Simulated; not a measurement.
# SrN2CO2Na5CuS, PBEsol: a self-consistent calculation at fixed positions

Program: an electronic-structure code (development build), plane waves with its own PAW datasets. The cell is a stack of two films. It was generated, and needn't be a real material.

## Input

Lengths are in Å, energies in eV and positions fractional. Keys for the starting density, mixing and convergence are left out.

```yaml
crystal:
  lattice:
    - [4.356812, 0.024747, -0.014032]
    - [0.02921, 5.133144, -0.030152]
    - [-0.038789, -0.070621, 12.229156]
  atoms:
    - { symbol: Sr, position: [0.770209, 0.805537, 0.136973] }
    - { symbol: "N", position: [0.277776, 0.114808, 0.091896] }
    - { symbol: "N", position: [0.273677, 0.516958, 0.179222] }
    - { symbol: C, position: [0.271433, 0.299177, 0.139573] }
    - { symbol: O, position: [0.437678, 0.241697, 0.367684] }
    - { symbol: O, position: [0.425168, 0.232575, 0.741711] }
    - { symbol: Na, position: [0.919885, 0.248267, 0.396511] }
    - { symbol: Na, position: [0.421632, 0.740225, 0.390727] }
    - { symbol: Na, position: [0.9203, 0.242892, 0.715817] }
    - { symbol: Na, position: [0.424967, 0.746267, 0.711285] }
    - { symbol: Cu, position: [0.427178, 0.235583, 0.890296], spin: 1.0 }
    - { symbol: Na, position: [0.423343, 0.24272, 0.556855] }
    - { symbol: S, position: [0.925526, 0.74283, 0.552883] }
kpoints:
  mp_grid: { grid: [4, 4, 2], shift: [0.5, 0.5, 0.0] }
magnetization:
  spin_polarized: true
scf:
  occupations: { method: fermi_dirac, width: 0.0242 }
hamiltonian:
  pseudopotentials: { kind: paw }
  xc: pbesol
total_charge: 1
basis:
  ecutwfc: 420
```

## Result

- Free energy: -20476.3235 eV per cell, -1575.1018 eV per atom (its zero depends on the PAW datasets)
- Energy extrapolated to zero smearing: -20476.3228 eV per cell
- Valence electrons: 105
- k-points at the start of the run: 16
- Spin: collinear
- Total spin moment of the cell: about 1.0 μB

Electrons near each atom are the smooth valence density's integral over a sphere (radii in Å: Sr 1.40, N 1.02, C 1.06, O 0.95, Na 1.40, Cu 1.40, S 1.32). The spheres may overlap, only waves up to 11 Å⁻¹ are summed, and the values aren't ionic charges. The spin moments are the program's own, from other spheres that don't overlap.

| Atom | Electrons | Spin moment, μB |
|---|---|---|
| Sr 1 | 7.91 | 0.00 |
| N 2 | 5.53 | 0.01 |
| N 3 | 5.28 | 0.07 |
| C 4 | 5.76 | 0.00 |
| O 5 | 5.41 | 0.57 |
| O 6 | 5.58 | 0.01 |
| Na 7 | 8.44 | 0.00 |
| Na 8 | 8.23 | 0.00 |
| Na 9 | 8.44 | 0.00 |
| Na 10 | 8.23 | 0.00 |
| Cu 11 | 18.43 | 0.01 |
| Na 12 | 8.33 | 0.00 |
| S 13 | 5.14 | 0.11 |

Long-wave Fourier components of the smooth valence density, as its integral over the cell times exp(-iG·r), in electrons:

| h k l | d, Å | Re | Im |
|---|---|---|---|
| 0 0 1 | 12.228 | -6.62 | 7.39 |
| 0 0 2 | 6.114 | -6.38 | 3.58 |
| 0 1 0 | 5.133 | 2.75 | -30.1 |
| 0 1 -1 | 4.752 | -12.1 | -8.95 |
| 0 1 1 | 4.713 | 18.0 | -2.94 |
| 1 0 0 | 4.356 | -28.7 | -18.3 |
| 1 0 -1 | 4.112 | -7.62 | 4.87 |
| 1 0 1 | 4.096 | -3.26 | -16.4 |
| 0 0 3 | 4.076 | -5.33 | -17.1 |
| 0 1 -2 | 3.954 | -16.0 | -2.06 |
| 0 1 2 | 3.909 | 22.6 | -1.70 |
| 1 0 -2 | 3.559 | -3.05 | 15.0 |
| 1 0 2 | 3.538 | 3.79 | -14.2 |
| 1 1 0 | 3.340 | -12.3 | 10.7 |

This state isn't known to be the ground state.
